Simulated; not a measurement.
# Ca2H2I2, PBE: a self-consistent calculation at fixed positions

Program: an electronic-structure code (development build), plane waves with its own PAW datasets. The cell is a known structure type with other elements put in, then strained and with its atoms displaced. It was generated, and needn't be a real material.

## Input

Lengths are in Å, energies in eV and positions fractional. Keys for the starting density, mixing and convergence are left out.

```yaml
crystal:
  lattice:
    - [4.099145, -0.000186, -0.013322]
    - [-0.000186, 4.076629, -0.013813]
    - [-0.027318, -0.028323, 8.389655]
  atoms:
    - { symbol: Ca, position: [0.976725, 0.502814, 0.140106] }
    - { symbol: Ca, position: [0.464988, 0.89604, 0.85137] }
    - { symbol: H, position: [0.999727, 0.014733, 0.996795] }
    - { symbol: H, position: [0.444375, 0.492455, 0.992825] }
    - { symbol: I, position: [0.912446, 0.538814, 0.668338] }
    - { symbol: I, position: [0.466338, 0.947291, 0.299761] }
kpoints:
  mp_grid: { grid: [5, 5, 2], shift: [0.5, 0.0, 0.5] }
magnetization:
  spin_polarized: false
scf:
  occupations: { method: fermi_dirac, width: 0.0454 }
  lower_state_search: "off"
hamiltonian:
  pseudopotentials: { kind: paw }
  xc: pbe
basis:
  ecutwfc: 420
```

## Result

- Free energy: -18697.2798 eV per cell, -3116.2133 eV per atom (its zero depends on the PAW datasets)
- Energy extrapolated to zero smearing: -18697.2798 eV per cell
- Valence electrons: 56
- k-points at the start of the run: 25
- Spin: not polarised

Electrons near each atom are the smooth valence density's integral over a sphere (radii in Å: Ca 1.40, H 0.66, I 1.40). The spheres may overlap, only waves up to 11 Å⁻¹ are summed, and the values aren't ionic charges.

| Atom | Electrons |
|---|---|
| Ca 1 | 8.43 |
| Ca 2 | 8.50 |
| H 3 | 0.65 |
| H 4 | 0.67 |
| I 5 | 15.19 |
| I 6 | 15.18 |

Long-wave Fourier components of the smooth valence density, as its integral over the cell times exp(-iG·r), in electrons:

| h k l | d, Å | Re | Im |
|---|---|---|---|
| 0 0 1 | 8.389 | 0.50 | -0.89 |
| 0 0 2 | 4.195 | -18.4 | -3.53 |
| 1 0 0 | 4.099 | -1.44 | 3.14 |
| 0 1 0 | 4.077 | -1.74 | 11.4 |
| 1 0 -1 | 3.692 | 4.92 | -12.7 |
| 0 1 -1 | 3.676 | 3.04 | 11.3 |
| 1 0 1 | 3.674 | -6.94 | 6.96 |
| 0 1 1 | 3.657 | -0.81 | -11.8 |
| 1 0 -2 | 2.941 | -3.56 | 22.4 |
| 0 1 -2 | 2.933 | 0.09 | -28.4 |
| 1 0 2 | 2.922 | 11.7 | -24.5 |
| 0 1 2 | 2.914 | -5.74 | 18.1 |
| 1 -1 0 | 2.891 | -25.3 | -4.08 |
| 1 1 0 | 2.890 | -25.0 | -12.6 |

This state isn't known to be the ground state.
